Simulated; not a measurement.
# SmSb, r2SCAN +U with spin-orbit coupling: a self-consistent calculation at fixed positions

Program: an electronic-structure code (development build), plane waves with its own PAW datasets. The cell is a known structure type with other elements put in, at an estimated volume, with no exact symmetry. It was generated, and needn't be a real material.

## Input

Lengths are in Å, energies in eV and positions fractional. Keys for the starting density, mixing and convergence are left out.

```yaml
crystal:
  lattice:
    - [0.0, 3.1249556, 3.1249556]
    - [3.1249556, 0.0, 3.1249556]
    - [3.1249556, 3.1249556, 0.0]
  atoms:
    - { symbol: Sm, position: [0.004433854, 0.996680699, 0.009944182] }
    - { symbol: Sb, position: [0.49692889, 0.505882721, 0.51062729] }
kpoints:
  mp_grid: { grid: [5, 5, 5], shift: [0.0, 0.0, 0.0] }
magnetization:
  noncollinear: true
  spin_orbit: true
scf:
  occupations: { method: fermi_dirac }
hamiltonian:
  pseudopotentials: { kind: paw_fr }
  xc: r2scan
  hubbard:
    projectors: all-electron-ortho-atomic
    sites: [{ species: Sm, l: f, u: 4.88, j: 0.54 }]
basis:
  ecutwfc: 500
```

## Result

- Free energy: -14726.6976 eV per cell, -7363.3488 eV per atom (its zero depends on the PAW datasets)
- Energy extrapolated to zero smearing: -14726.6538 eV per cell
- Valence electrons: 31
- k-points at the start of the run: 63
- Spin: spinor wavefunctions, with every site's spin moment under 0.01 μB

Electrons near each atom are the smooth valence density's integral over a sphere (radii in Å: Sm 1.40, Sb 1.40). The spheres may overlap, only waves up to 11 Å⁻¹ are summed, and the values aren't ionic charges.

| Atom | Electrons |
|---|---|
| Sm 1 | 13.75 |
| Sb 2 | 13.30 |

Eigenvalues of the Hubbard occupation matrices (spin and orbital together):

- Sm 1 4f: 0.00 0.00 0.00 0.00 0.00 0.00 0.00 0.00 0.87 0.87 0.95 0.95 0.99 0.99

Long-wave Fourier components of the smooth valence density, as its integral over the cell times exp(-iG·r), in electrons:

| h k l | d, Å | Re | Im |
|---|---|---|---|
| 0 0 1 | 3.608 | -0.08 | 0.05 |
| 0 1 0 | 3.608 | -0.10 | 0.59 |
| 1 0 0 | 3.608 | -0.10 | -0.48 |
| 1 1 1 | 3.608 | -0.09 | 0.16 |
| 0 1 1 | 3.125 | 18.2 | -1.34 |
| 1 0 1 | 3.125 | 18.2 | -1.25 |
| 1 1 0 | 3.125 | 18.3 | -0.23 |
| 0 1 -1 | 2.210 | 12.6 | 0.70 |
| 1 0 -1 | 2.210 | 12.6 | 0.77 |
| 1 1 2 | 2.210 | 12.5 | -1.78 |
| 1 2 1 | 2.210 | 12.6 | -1.09 |
| 1 -1 0 | 2.210 | 12.6 | 0.07 |
| 2 1 1 | 2.210 | 12.6 | -1.02 |
| 0 1 2 | 1.884 | -0.65 | 0.42 |

A later search on this cell and these settings reached a lower state, so the state above isn't the ground state. An open f shell has many self-consistent states, and a run often ends in a higher one.
